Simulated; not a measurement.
# Al4Mn6, r2SCAN: a self-consistent calculation at fixed positions

Program: an electronic-structure code (development build), plane waves with its own PAW datasets. The cell is a known structure type with other elements put in, at an estimated volume. It was generated, and needn't be a real material.

## Input

Lengths are in Å, energies in eV and positions fractional. Keys for the starting density, mixing and convergence are left out.

```yaml
crystal:
  lattice:
    - [2.576443, 4.462521, 0.0]
    - [-2.576443, 4.462521, 0.0]
    - [0.0, -2.975014, 4.689098]
  atoms:
    - { symbol: Al, position: [0.35229, 0.35229, 0.05687] }
    - { symbol: Al, position: [0.14771, 0.14771, 0.44313] }
    - { symbol: Al, position: [0.64771, 0.64771, 0.94313] }
    - { symbol: Al, position: [0.85229, 0.85229, 0.55687] }
    - { symbol: Mn, position: [0.55621, 0.94379, 0.75] }
    - { symbol: Mn, position: [0.25, 0.55621, 0.75] }
    - { symbol: Mn, position: [0.94379, 0.25, 0.75] }
    - { symbol: Mn, position: [0.44379, 0.05621, 0.25] }
    - { symbol: Mn, position: [0.75, 0.44379, 0.25] }
    - { symbol: Mn, position: [0.05621, 0.75, 0.25] }
kpoints:
  mp_grid: { grid: [4, 4, 4], shift: [0.0, 0.0, 0.5] }
magnetization:
  spin_polarized: false
scf:
  occupations: { method: fermi_dirac }
  lower_state_search: "off"
hamiltonian:
  pseudopotentials: { kind: paw }
  xc: r2scan
basis:
  ecutwfc: 500
```

## Result

- Free energy: -25561.1491 eV per cell, -2556.1149 eV per atom (its zero depends on the PAW datasets)
- Energy extrapolated to zero smearing: -25560.8859 eV per cell
- Valence electrons: 102
- k-points at the start of the run: 10
- Spin: not polarised

Electrons near each atom are the smooth valence density's integral over a sphere (radii in Å: Al 1.40, Mn 1.40). The spheres may overlap, only waves up to 11 Å⁻¹ are summed, and the values aren't ionic charges.

| Atom | Electrons |
|---|---|
| Al 1 | 4.59 |
| Al 2 | 4.59 |
| Al 3 | 4.59 |
| Al 4 | 4.59 |
| Mn 5 | 15.41 |
| Mn 6 | 15.41 |
| Mn 7 | 15.41 |
| Mn 8 | 15.41 |
| Mn 9 | 15.41 |
| Mn 10 | 15.41 |

Long-wave Fourier components of the smooth valence density, as its integral over the cell times exp(-iG·r), in electrons:

| h k l | d, Å | Re | Im |
|---|---|---|---|
| 0 1 -1 | 3.768 | -8.63 | 0.00 |
| 1 0 -1 | 3.768 | -8.63 | 0.00 |
| 1 1 0 | 3.768 | -8.63 | 0.00 |
| 0 1 1 | 2.762 | 4.81 | 0.00 |
| 1 0 1 | 2.762 | 4.81 | 0.00 |
| 1 1 -2 | 2.762 | 4.81 | 0.00 |
| 1 2 -1 | 2.576 | -26.3 | 0.00 |
| 1 -1 0 | 2.576 | -26.3 | 0.00 |
| 2 1 -1 | 2.576 | -26.3 | 0.00 |
| 0 0 2 | 2.345 | -52.1 | 0.00 |
| 1 2 0 | 2.258 | -42.6 | 0.00 |
| 1 -1 1 | 2.258 | -42.6 | 0.00 |
| 1 -1 -1 | 2.258 | 42.6 | 0.00 |
| 2 1 0 | 2.258 | 42.6 | 0.00 |

This state isn't known to be the ground state.
